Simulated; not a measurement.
# SrP6B2Sn, PBE: a self-consistent calculation at fixed positions

Program: an electronic-structure code (development build), plane waves with its own PAW datasets. The cell is a known structure type with other elements put in, at an estimated volume. It was generated, and needn't be a real material.

## Input

Lengths are in Å, energies in eV and positions fractional. Keys for the starting density, mixing and convergence are left out.

```yaml
crystal:
  lattice:
    - [2.886093, 4.998857, 0.0]
    - [-2.886093, 4.998857, 0.0]
    - [-2.886093, 1.666282, 6.529579]
  atoms:
    - { symbol: Sr, position: [0.0, 0.0, 0.0] }
    - { symbol: P, position: [0.46, 0.213, 0.738] }
    - { symbol: P, position: [0.327, 0.722, 0.738] }
    - { symbol: P, position: [0.951, 0.589, 0.738] }
    - { symbol: P, position: [0.54, 0.787, 0.262] }
    - { symbol: P, position: [0.673, 0.278, 0.262] }
    - { symbol: P, position: [0.049, 0.411, 0.262] }
    - { symbol: B, position: [0.262, 0.476, 0.786] }
    - { symbol: B, position: [0.738, 0.524, 0.214] }
    - { symbol: Sn, position: [0.5, 0.0, 0.5] }
kpoints:
  mp_grid: { grid: [4, 4, 3], shift: [0.0, 0.5, 0.5] }
magnetization:
  spin_polarized: false
scf:
  occupations: { method: fermi_dirac, width: 0.0248 }
  lower_state_search: "off"
hamiltonian:
  pseudopotentials: { kind: paw }
  xc: pbe
basis:
  ecutwfc: 420
```

## Result

- Free energy: -14399.7696 eV per cell, -1439.9770 eV per atom (its zero depends on the PAW datasets)
- Energy extrapolated to zero smearing: -14399.7626 eV per cell
- Valence electrons: 60
- k-points at the start of the run: 24
- Spin: not polarised

Electrons near each atom are the smooth valence density's integral over a sphere (radii in Å: Sr 1.40, P 1.39, B 1.15, Sn 1.40). The spheres may overlap, only waves up to 11 Å⁻¹ are summed, and the values aren't ionic charges.

| Atom | Electrons |
|---|---|
| Sr 1 | 8.07 |
| P 2 | 5.10 |
| P 3 | 5.10 |
| P 4 | 5.10 |
| P 5 | 5.10 |
| P 6 | 5.10 |
| P 7 | 5.10 |
| B 8 | 4.61 |
| B 9 | 4.61 |
| Sn 10 | 12.69 |

Long-wave Fourier components of the smooth valence density, as its integral over the cell times exp(-iG·r), in electrons:

| h k l | d, Å | Re | Im |
|---|---|---|---|
| 0 0 1 | 6.530 | -4.68 | 0.00 |
| 0 1 1 | 4.844 | -7.54 | 0.00 |
| 1 1 0 | 4.844 | -7.54 | 0.00 |
| 1 0 0 | 4.844 | -7.54 | 0.00 |
| 1 1 1 | 4.452 | 7.83 | 0.00 |
| 0 1 0 | 4.452 | 7.82 | 0.00 |
| 1 0 -1 | 4.452 | 7.83 | 0.00 |
| 0 1 2 | 3.498 | 22.1 | 0.00 |
| 1 0 1 | 3.498 | 22.1 | 0.00 |
| 1 1 -1 | 3.498 | 22.1 | 0.00 |
| 0 0 2 | 3.265 | -1.81 | 0.00 |
| 0 1 -1 | 3.084 | -2.48 | 0.00 |
| 1 0 -2 | 3.084 | -2.50 | 0.00 |
| 1 1 2 | 3.084 | -2.48 | 0.00 |

This state isn't known to be the ground state.
